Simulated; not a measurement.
# Rb2Se4Ag6, r2SCAN: a self-consistent calculation at fixed positions

Program: an electronic-structure code (development build), plane waves with its own PAW datasets. The cell is a known structure type with other elements put in, then strained and with its atoms displaced. It was generated, and needn't be a real material.

## Input

Lengths are in Å, energies in eV and positions fractional. Keys for the starting density, mixing and convergence are left out.

```yaml
crystal:
  lattice:
    - [-0.067598, 4.350254, -0.024326]
    - [8.214907, -2.301532, 0.070606]
    - [3.489648, -0.008348, -8.355963]
  atoms:
    - { symbol: Rb, position: [0.125692, 0.272587, 0.958335] }
    - { symbol: Rb, position: [0.888054, 0.723907, 0.040485] }
    - { symbol: Se, position: [0.190259, 0.392963, 0.329025] }
    - { symbol: Se, position: [0.812438, 0.598973, 0.692314] }
    - { symbol: Ag, position: [0.594445, 0.192997, 0.340457] }
    - { symbol: Ag, position: [0.418162, 0.806845, 0.661426] }
    - { symbol: Ag, position: [0.717702, 0.370354, 0.576497] }
    - { symbol: Ag, position: [0.305628, 0.620604, 0.415146] }
    - { symbol: Ag, position: [0.049572, 0.134603, 0.596347] }
    - { symbol: Ag, position: [0.967356, 0.875568, 0.393052] }
    - { symbol: Se, position: [0.53303, 0.033452, 0.76986] }
    - { symbol: Se, position: [0.467476, 0.939733, 0.247635] }
kpoints:
  mp_grid: { grid: [4, 3, 2], shift: [0.0, 0.0, 0.5] }
magnetization:
  spin_polarized: false
scf:
  occupations: { method: gaussian, width: 0.0197 }
  lower_state_search: "off"
hamiltonian:
  pseudopotentials: { kind: paw }
  xc: r2scan
basis:
  ecutwfc: 500
```

## Result

- Free energy: -74097.1043 eV per cell, -6174.7587 eV per atom (its zero depends on the PAW datasets)
- Energy extrapolated to zero smearing: -74097.1043 eV per cell
- Valence electrons: 196
- k-points at the start of the run: 12
- Spin: not polarised

Electrons near each atom are the smooth valence density's integral over a sphere (radii in Å: Rb 1.40, Se 1.40, Ag 1.40). The spheres may overlap, only waves up to 11 Å⁻¹ are summed, and the values aren't ionic charges.

| Atom | Electrons |
|---|---|
| Rb 1 | 7.46 |
| Rb 2 | 7.46 |
| Se 3 | 15.29 |
| Se 4 | 15.11 |
| Ag 5 | 18.09 |
| Ag 6 | 18.12 |
| Ag 7 | 18.16 |
| Ag 8 | 18.30 |
| Ag 9 | 18.17 |
| Ag 10 | 18.17 |
| Se 11 | 15.22 |
| Se 12 | 15.30 |

Long-wave Fourier components of the smooth valence density, as its integral over the cell times exp(-iG·r), in electrons:

| h k l | d, Å | Re | Im |
|---|---|---|---|
| 0 0 1 | 8.380 | -74.4 | -0.81 |
| 0 1 0 | 7.569 | 14.1 | 0.32 |
| 0 1 1 | 7.116 | 0.98 | 2.62 |
| 0 1 -1 | 4.787 | 9.66 | 3.56 |
| 0 1 2 | 4.449 | -18.0 | -5.36 |
| 1 -1 0 | 4.216 | -25.6 | 3.52 |
| 0 0 2 | 4.190 | -20.9 | 6.76 |
| 1 0 0 | 4.144 | -12.0 | -0.29 |
| 0 2 1 | 4.077 | 24.1 | -0.58 |
| 1 -1 -1 | 3.919 | -3.72 | -1.50 |
| 1 0 1 | 3.895 | -21.1 | 1.35 |
| 0 2 0 | 3.784 | -6.48 | 3.66 |
| 1 -1 1 | 3.631 | 15.5 | -4.15 |
| 0 2 2 | 3.558 | -27.3 | 2.76 |

This state isn't known to be the ground state.
